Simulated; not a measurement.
# RbHgF3, PBE: a self-consistent calculation at fixed positions

Program: an electronic-structure code (development build), plane waves with its own PAW datasets. The cell matches entry 1527534 of the Crystallography Open Database, at 1.004 times its volume per atom.

## Input

Lengths are in Å, energies in eV and positions fractional. Keys for the starting density, mixing and convergence are left out.

```yaml
crystal:
  lattice:
    - [4.47656272, 0.0, 0.0]
    - [0.0, 4.47656272, 0.0]
    - [0.0, 0.0, 4.47656272]
  atoms:
    - { symbol: Rb, position: [0.0, 0.0, 0.0] }
    - { symbol: Hg, position: [0.5, 0.5, 0.5] }
    - { symbol: F, position: [0.0, 0.5, 0.5] }
    - { symbol: F, position: [0.5, 0.0, 0.5] }
    - { symbol: F, position: [0.5, 0.5, 0.0] }
kpoints:
  mp_grid: { grid: [4, 4, 4], shift: [0.0, 0.0, 0.0] }
magnetization:
  spin_polarized: false
scf:
  occupations: { method: fermi_dirac }
hamiltonian:
  pseudopotentials: { kind: paw }
  xc: pbe
basis:
  ecutwfc: 420
```

## Result

- Free energy: -19507.2223 eV per cell, -3901.4445 eV per atom (its zero depends on the PAW datasets)
- Energy extrapolated to zero smearing: -19507.2200 eV per cell
- Valence electrons: 50
- k-points at the start of the run: 10
- Spin: not polarised

Electrons near each atom are the smooth valence density's integral over a sphere (radii in Å: Rb 1.40, Hg 1.40, F 0.96). The spheres may overlap, only waves up to 11 Å⁻¹ are summed, and the values aren't ionic charges.

| Atom | Electrons |
|---|---|
| Rb 1 | 7.45 |
| Hg 2 | 18.51 |
| F 3 | 6.68 |
| F 4 | 6.68 |
| F 5 | 6.68 |

Long-wave Fourier components of the smooth valence density, as its integral over the cell times exp(-iG·r), in electrons:

| h k l | d, Å | Re | Im |
|---|---|---|---|
| 0 0 1 | 4.477 | -16.1 | 0.00 |
| 0 1 0 | 4.477 | -16.1 | 0.00 |
| 1 0 0 | 4.477 | -16.1 | 0.00 |
| 0 1 1 | 3.165 | 11.8 | 0.00 |
| 0 1 -1 | 3.165 | 11.8 | 0.00 |
| 1 0 1 | 3.165 | 11.8 | 0.00 |
| 1 0 -1 | 3.165 | 11.8 | 0.00 |
| 1 1 0 | 3.165 | 11.8 | 0.00 |
| 1 -1 0 | 3.165 | 11.8 | 0.00 |
| 1 1 1 | 2.584 | 7.46 | 0.00 |
| 1 1 -1 | 2.584 | 7.46 | 0.00 |
| 1 -1 1 | 2.584 | 7.46 | 0.00 |
| 1 -1 -1 | 2.584 | 7.46 | 0.00 |
| 0 0 2 | 2.238 | 25.1 | 0.00 |

This state isn't known to be the ground state.
